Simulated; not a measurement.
# Cu2Os4Se8, PBE: a self-consistent calculation at fixed positions

Program: an electronic-structure code (development build), plane waves with its own PAW datasets. The cell is a known structure type with other elements put in, then strained and with its atoms displaced. It was generated, and needn't be a real material.

## Input

Lengths are in Å, energies in eV and positions fractional. Keys for the starting density, mixing and convergence are left out.

```yaml
crystal:
  lattice:
    - [-0.123659, 5.092112, 5.133743]
    - [4.953325, -0.033085, 5.043168]
    - [5.07186, 5.120073, -0.15162]
  atoms:
    - { symbol: Cu, position: [0.124183, 0.123416, 0.121789] }
    - { symbol: Cu, position: [0.876083, 0.879784, 0.866657] }
    - { symbol: Os, position: [0.496166, 0.503864, 0.502547] }
    - { symbol: Os, position: [0.00398, 0.494989, 0.507787] }
    - { symbol: Os, position: [0.496527, 0.498296, 0.99678] }
    - { symbol: Os, position: [0.507617, 0.000271, 0.492102] }
    - { symbol: Se, position: [0.259269, 0.272019, 0.259] }
    - { symbol: Se, position: [0.290764, 0.729465, 0.746266] }
    - { symbol: Se, position: [0.26937, 0.254807, 0.70927] }
    - { symbol: Se, position: [0.720807, 0.297301, 0.730276] }
    - { symbol: Se, position: [0.715465, 0.267264, 0.256876] }
    - { symbol: Se, position: [0.732303, 0.728219, 0.74161] }
    - { symbol: Se, position: [0.258022, 0.710328, 0.266138] }
    - { symbol: Se, position: [0.738463, 0.737775, 0.291125] }
kpoints:
  mp_grid: { grid: [3, 3, 3], shift: [0.0, 0.5, 0.0] }
magnetization:
  spin_polarized: false
scf:
  occupations: { method: fermi_dirac, width: 0.1161 }
  lower_state_search: "off"
hamiltonian:
  pseudopotentials: { kind: paw }
  xc: pbe
basis:
  ecutwfc: 420
```

## Result

- Free energy: -102539.4156 eV per cell, -7324.2440 eV per atom (its zero depends on the PAW datasets)
- Energy extrapolated to zero smearing: -102539.1626 eV per cell
- Valence electrons: 230
- k-points at the start of the run: 14
- Spin: not polarised

Electrons near each atom are the smooth valence density's integral over a sphere (radii in Å: Cu 1.40, Os 1.40, Se 1.40). The spheres may overlap, only waves up to 11 Å⁻¹ are summed, and the values aren't ionic charges.

| Atom | Electrons |
|---|---|
| Cu 1 | 18.56 |
| Cu 2 | 18.49 |
| Os 3 | 15.29 |
| Os 4 | 15.21 |
| Os 5 | 15.30 |
| Os 6 | 15.23 |
| Se 7 | 15.42 |
| Se 8 | 15.45 |
| Se 9 | 15.44 |
| Se 10 | 15.52 |
| Se 11 | 15.36 |
| Se 12 | 15.45 |
| Se 13 | 15.41 |
| Se 14 | 15.41 |

Long-wave Fourier components of the smooth valence density, as its integral over the cell times exp(-iG·r), in electrons:

| h k l | d, Å | Re | Im |
|---|---|---|---|
| 0 0 1 | 6.026 | -16.0 | 1.35 |
| 1 0 0 | 5.983 | -17.6 | -0.42 |
| 0 1 0 | 5.843 | -18.4 | -0.41 |
| 1 1 1 | 5.793 | 17.0 | -0.07 |
| 1 1 0 | 5.160 | 1.35 | 1.22 |
| 1 0 1 | 5.122 | -0.21 | -3.72 |
| 0 1 1 | 5.070 | 0.02 | -1.47 |
| 1 0 -1 | 3.705 | 33.8 | 0.72 |
| 0 1 -1 | 3.657 | 34.1 | 0.74 |
| 2 1 1 | 3.614 | -33.8 | -3.69 |
| 1 -1 0 | 3.606 | 34.6 | 0.20 |
| 1 1 2 | 3.601 | -33.9 | -1.49 |
| 1 2 1 | 3.534 | -34.2 | -0.59 |
| 1 1 -1 | 3.156 | 36.8 | -1.79 |

This state isn't known to be the ground state.
